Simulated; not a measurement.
# AlCo, PBE: a self-consistent calculation at fixed positions

Program: an electronic-structure code (development build), plane waves with its own PAW datasets. The cell is a known structure type with other elements put in, at an estimated volume. It was generated, and needn't be a real material.

## Input

Lengths are in Å, energies in eV and positions fractional. Keys for the starting density, mixing and convergence are left out.

```yaml
crystal:
  lattice:
    - [2.902695, 0.0, 0.0]
    - [0.0, 2.902695, 0.0]
    - [0.0, 0.0, 2.902695]
  atoms:
    - { symbol: Al, position: [0.0, 0.0, 0.0] }
    - { symbol: Co, position: [0.5, 0.5, 0.5] }
kpoints:
  mp_grid: { grid: [6, 6, 6], shift: [0.5, 0.5, 0.5] }
magnetization:
  spin_polarized: false
scf:
  occupations: { method: fermi_dirac }
  lower_state_search: "off"
hamiltonian:
  pseudopotentials: { kind: paw }
  xc: pbe
basis:
  ecutwfc: 420
```

## Result

- Free energy: -5664.8267 eV per cell, -2832.4134 eV per atom (its zero depends on the PAW datasets)
- Energy extrapolated to zero smearing: -5664.8147 eV per cell
- Valence electrons: 20
- k-points at the start of the run: 10
- Spin: not polarised

Electrons near each atom are the smooth valence density's integral over a sphere (radii in Å: Al 1.40, Co 1.39). The spheres may overlap, only waves up to 11 Å⁻¹ are summed, and the values aren't ionic charges.

| Atom | Electrons |
|---|---|
| Al 1 | 2.49 |
| Co 2 | 16.84 |

Long-wave Fourier components of the smooth valence density, as its integral over the cell times exp(-iG·r), in electrons:

| h k l | d, Å | Re | Im |
|---|---|---|---|
| 0 0 1 | 2.903 | -12.0 | 0.00 |
| 0 1 0 | 2.903 | -12.0 | 0.00 |
| 1 0 0 | 2.903 | -12.0 | 0.00 |
| 0 1 1 | 2.053 | 9.63 | 0.00 |
| 0 1 -1 | 2.053 | 9.63 | 0.00 |
| 1 0 1 | 2.053 | 9.63 | 0.00 |
| 1 0 -1 | 2.053 | 9.63 | 0.00 |
| 1 1 0 | 2.053 | 9.63 | 0.00 |
| 1 -1 0 | 2.053 | 9.63 | 0.00 |
| 1 1 1 | 1.676 | -8.22 | 0.00 |
| 1 1 -1 | 1.676 | -8.22 | 0.00 |
| 1 -1 1 | 1.676 | -8.22 | 0.00 |
| 1 -1 -1 | 1.676 | -8.22 | 0.00 |
| 0 0 2 | 1.451 | 6.66 | 0.00 |

This state isn't known to be the ground state.
